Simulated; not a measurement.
# Ag3Lu, r2SCAN: a self-consistent calculation at fixed positions

Program: an electronic-structure code (development build), plane waves with its own PAW datasets. The cell is a crystal's, with a point defect. It was generated, and needn't be a real material.

## Input

Lengths are in Å, energies in eV and positions fractional. Keys for the starting density, mixing and convergence are left out.

```yaml
crystal:
  lattice:
    - [0.02861, -0.020451, 4.029471]
    - [3.283828, -3.222635, 2.054083]
    - [3.334416, 3.301832, -2.008192]
  atoms:
    - { symbol: Ag, position: [0.223437, 0.382642, 0.782733] }
    - { symbol: Ag, position: [0.622884, 0.205041, 0.424875] }
    - { symbol: Ag, position: [0.827689, 0.615067, 0.224952] }
    - { symbol: Lu, position: [0.991365, 0.989549, 0.006028] }
kpoints:
  mp_grid: { grid: [5, 4, 4], shift: [0.5, 0.0, 0.0] }
magnetization:
  spin_polarized: false
scf:
  occupations: { method: fermi_dirac }
  lower_state_search: "off"
hamiltonian:
  pseudopotentials: { kind: paw }
  xc: r2scan
basis:
  ecutwfc: 500
```

## Result

- Free energy: -37555.3975 eV per cell, -9388.8494 eV per atom (its zero depends on the PAW datasets)
- Energy extrapolated to zero smearing: -37555.3748 eV per cell
- Valence electrons: 82
- k-points at the start of the run: 42
- Spin: not polarised

Electrons near each atom are the smooth valence density's integral over a sphere (radii in Å: Ag 1.40, Lu 1.40). The spheres may overlap, only waves up to 11 Å⁻¹ are summed, and the values aren't ionic charges.

| Atom | Electrons |
|---|---|
| Ag 1 | 18.17 |
| Ag 2 | 18.18 |
| Ag 3 | 18.17 |
| Lu 4 | 22.86 |

Long-wave Fourier components of the smooth valence density, as its integral over the cell times exp(-iG·r), in electrons:

| h k l | d, Å | Re | Im |
|---|---|---|---|
| 0 0 1 | 4.695 | 12.4 | -8.17 |
| 0 1 0 | 4.582 | 1.56 | -13.9 |
| 1 1 0 | 3.463 | 0.98 | 18.1 |
| 1 1 -1 | 3.441 | 15.7 | -6.19 |
| 1 0 -1 | 3.420 | -1.14 | -8.01 |
| 1 0 0 | 3.409 | 17.1 | 9.19 |
| 0 1 1 | 3.308 | 22.8 | 10.0 |
| 0 1 -1 | 3.251 | -0.89 | 14.3 |
| 1 1 1 | 2.404 | 1.54 | -6.72 |
| 1 0 -2 | 2.386 | 3.08 | 13.5 |
| 1 2 0 | 2.384 | 44.4 | -2.30 |
| 1 1 -2 | 2.382 | 44.8 | 2.12 |
| 1 0 1 | 2.375 | 44.4 | -6.53 |
| 1 2 -1 | 2.366 | 14.2 | 8.60 |

This state isn't known to be the ground state.
